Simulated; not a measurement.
# SLuO4Bi2, BLYP: a self-consistent calculation at fixed positions

Program: an electronic-structure code (development build), plane waves with its own PAW datasets. The cell is a known structure type with other elements put in, at an estimated volume. It was generated, and needn't be a real material.

## Input

Lengths are in Å, energies in eV and positions fractional. Keys for the starting density, mixing and convergence are left out.

```yaml
crystal:
  lattice:
    - [3.75333, 0.0, 0.0]
    - [0.0, 3.75333, 0.0]
    - [0.0, 0.0, 8.694153]
  atoms:
    - { symbol: S, position: [0.0, 0.0, 0.5] }
    - { symbol: Lu, position: [0.0, 0.0, 0.0] }
    - { symbol: O, position: [0.5, 0.0, 0.848] }
    - { symbol: O, position: [0.0, 0.5, 0.848] }
    - { symbol: O, position: [0.5, 0.0, 0.152] }
    - { symbol: O, position: [0.0, 0.5, 0.152] }
    - { symbol: Bi, position: [0.5, 0.5, 0.7193] }
    - { symbol: Bi, position: [0.5, 0.5, 0.2807] }
kpoints:
  mp_grid: { grid: [5, 5, 2], shift: [0.5, 0.5, 0.0] }
magnetization:
  spin_polarized: false
scf:
  occupations: { method: cold, width: 0.279 }
  lower_state_search: "off"
hamiltonian:
  pseudopotentials: { kind: paw }
  xc: blyp
basis:
  ecutwfc: 420
```

## Result

- Free energy: -42793.7829 eV per cell, -5349.2229 eV per atom (its zero depends on the PAW datasets)
- Energy extrapolated to zero smearing: -42793.8007 eV per cell
- Valence electrons: 85
- k-points at the start of the run: 12
- Spin: not polarised

Electrons near each atom are the smooth valence density's integral over a sphere (radii in Å: S 1.32, Lu 1.40, O 0.95, Bi 1.40). The spheres may overlap, only waves up to 11 Å⁻¹ are summed, and the values aren't ionic charges.

| Atom | Electrons |
|---|---|
| S 1 | 5.14 |
| Lu 2 | 23.10 |
| O 3 | 5.77 |
| O 4 | 5.77 |
| O 5 | 5.77 |
| O 6 | 5.77 |
| Bi 7 | 12.83 |
| Bi 8 | 12.83 |

Long-wave Fourier components of the smooth valence density, as its integral over the cell times exp(-iG·r), in electrons:

| h k l | d, Å | Re | Im |
|---|---|---|---|
| 0 0 1 | 8.694 | 26.3 | 0.00 |
| 0 0 2 | 4.347 | -2.12 | 0.00 |
| 0 1 0 | 3.753 | 3.88 | 0.00 |
| 1 0 0 | 3.753 | 3.88 | 0.00 |
| 0 1 1 | 3.446 | 18.8 | 0.00 |
| 0 1 -1 | 3.446 | 18.8 | 0.00 |
| 1 0 1 | 3.446 | 18.8 | 0.00 |
| 1 0 -1 | 3.446 | 18.8 | 0.00 |
| 0 0 3 | 2.898 | 5.72 | 0.00 |
| 0 1 2 | 2.841 | 32.7 | 0.00 |
| 0 1 -2 | 2.841 | 32.7 | 0.00 |
| 1 0 2 | 2.841 | 32.7 | 0.00 |
| 1 0 -2 | 2.841 | 32.7 | 0.00 |
| 1 1 0 | 2.654 | 15.0 | 0.00 |

This state isn't known to be the ground state.
